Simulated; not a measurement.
# CaTiO3, PBE: a self-consistent calculation at fixed positions

Program: an electronic-structure code (development build), plane waves with its own PAW datasets. The cell matches entry 1011211 of the Crystallography Open Database, at 0.989 times its volume per atom.

## Input

Lengths are in Å, energies in eV and positions fractional. Keys for the starting density, mixing and convergence are left out.

```yaml
crystal:
  lattice:
    - [3.78120432, 0.0, 0.0]
    - [0.0, 3.78120432, 0.0]
    - [0.0, 0.0, 3.78120432]
  atoms:
    - { symbol: Ca, position: [0.0, 0.0, 0.0] }
    - { symbol: Ti, position: [0.5, 0.5, 0.5] }
    - { symbol: O, position: [0.5, 0.5, 0.0] }
    - { symbol: O, position: [0.0, 0.5, 0.5] }
    - { symbol: O, position: [0.5, 0.0, 0.5] }
kpoints:
  mp_grid: { grid: [5, 5, 5], shift: [0.0, 0.0, 0.0] }
magnetization:
  spin_polarized: false
scf:
  occupations: { method: fermi_dirac }
  lower_state_search: "off"
hamiltonian:
  pseudopotentials: { kind: paw }
  xc: pbe
basis:
  ecutwfc: 420
```

## Result

- Free energy: -6026.6077 eV per cell, -1205.3215 eV per atom (its zero depends on the PAW datasets)
- Energy extrapolated to zero smearing: -6026.6077 eV per cell
- Valence electrons: 40
- k-points at the start of the run: 10
- Spin: not polarised

Electrons near each atom are the smooth valence density's integral over a sphere (radii in Å: Ca 1.40, Ti 1.40, O 0.95). The spheres may overlap, only waves up to 11 Å⁻¹ are summed, and the values aren't ionic charges.

| Atom | Electrons |
|---|---|
| Ca 1 | 8.41 |
| Ti 2 | 12.74 |
| O 3 | 5.80 |
| O 4 | 5.80 |
| O 5 | 5.80 |

Long-wave Fourier components of the smooth valence density, as its integral over the cell times exp(-iG·r), in electrons:

| h k l | d, Å | Re | Im |
|---|---|---|---|
| 0 0 1 | 3.781 | -6.86 | 0.00 |
| 0 1 0 | 3.781 | -6.86 | 0.00 |
| 1 0 0 | 3.781 | -6.86 | 0.00 |
| 0 1 1 | 2.674 | 7.41 | 0.00 |
| 0 1 -1 | 2.674 | 7.41 | 0.00 |
| 1 0 1 | 2.674 | 7.41 | 0.00 |
| 1 0 -1 | 2.674 | 7.41 | 0.00 |
| 1 1 0 | 2.674 | 7.41 | 0.00 |
| 1 -1 0 | 2.674 | 7.41 | 0.00 |
| 1 1 1 | 2.183 | 8.99 | 0.00 |
| 1 1 -1 | 2.183 | 8.99 | 0.00 |
| 1 -1 1 | 2.183 | 8.99 | 0.00 |
| 1 -1 -1 | 2.183 | 8.99 | 0.00 |
| 0 0 2 | 1.891 | 16.1 | 0.00 |

This state isn't known to be the ground state.
